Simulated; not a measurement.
# CrSe2Li, B3LYP: a self-consistent calculation at fixed positions

Program: an electronic-structure code (development build), plane waves with its own PAW datasets. The cell is a known structure type with other elements put in, then strained and with its atoms displaced. It was generated, and needn't be a real material.

## Input

Lengths are in Å, energies in eV and positions fractional. Keys for the starting density, mixing and convergence are left out.

```yaml
crystal:
  lattice:
    - [1.776017, 2.958837, 0.105705]
    - [-1.941909, 3.054615, -0.037029]
    - [0.248629, 0.069067, 6.133871]
  atoms:
    - { symbol: Cr, position: [0.032524, 0.985257, 0.976766], spin: 3.0 }
    - { symbol: Se, position: [0.273739, 0.334882, 0.224723] }
    - { symbol: Se, position: [0.686888, 0.615334, 0.754028] }
    - { symbol: Li, position: [0.991713, 0.998076, 0.514653] }
kpoints:
  mp_grid: { grid: [4, 3, 2], shift: [0, 0, 0] }
magnetization:
  spin_polarized: true
scf:
  occupations: { method: cold, width: 0.0643 }
hamiltonian:
  pseudopotentials: { kind: paw }
  xc: b3lyp
basis:
  ecutwfc: 420
```

## Result

The hybrid ran on the mesh above. Its free energy and density were then corrected to a 6×6×3 mesh, by adding the change that a BLYP run showed between the two meshes.

- Free energy: -14550.4656 eV per cell, -3637.6164 eV per atom (its zero depends on the PAW datasets)
- Valence electrons: 49
- k-points at the start of the run: 14
- Spin: collinear
- Total spin moment of the cell: about 3.0 μB

Electrons near each atom are the smooth valence density's integral over a sphere (radii in Å: Cr 1.40, Se 1.40, Li 1.40). The spheres may overlap, only waves up to 11 Å⁻¹ are summed, and the values aren't ionic charges. The spin moments are the program's own, from other spheres that don't overlap.

| Atom | Electrons | Spin moment, μB |
|---|---|---|
| Cr 1 | 13.35 | 2.80 |
| Se 2 | 15.21 | -0.07 |
| Se 3 | 15.32 | -0.05 |
| Li 4 | 2.89 | 0.00 |

Long-wave Fourier components of the smooth valence density, as its integral over the cell times exp(-iG·r), in electrons:

| h k l | d, Å | Re | Im |
|---|---|---|---|
| 0 0 1 | 6.118 | 12.4 | 2.19 |
| 0 1 0 | 3.233 | -2.76 | -1.34 |
| 1 0 0 | 3.079 | 5.24 | -2.55 |
| 0 0 2 | 3.059 | -10.7 | -0.54 |
| 1 1 0 | 3.003 | -0.91 | -4.42 |
| 0 1 -1 | 2.927 | 22.7 | 0.69 |
| 1 0 1 | 2.842 | -13.2 | -4.42 |
| 0 1 1 | 2.795 | -9.95 | -1.58 |
| 1 1 1 | 2.724 | 21.7 | 5.68 |
| 1 1 -1 | 2.669 | -10.5 | -6.22 |
| 1 0 -1 | 2.666 | 25.1 | -2.17 |
| 0 1 -2 | 2.287 | 22.6 | -0.92 |
| 1 0 2 | 2.262 | 10.6 | 0.79 |
| 1 1 2 | 2.171 | 19.6 | 5.92 |

This state isn't known to be the ground state.
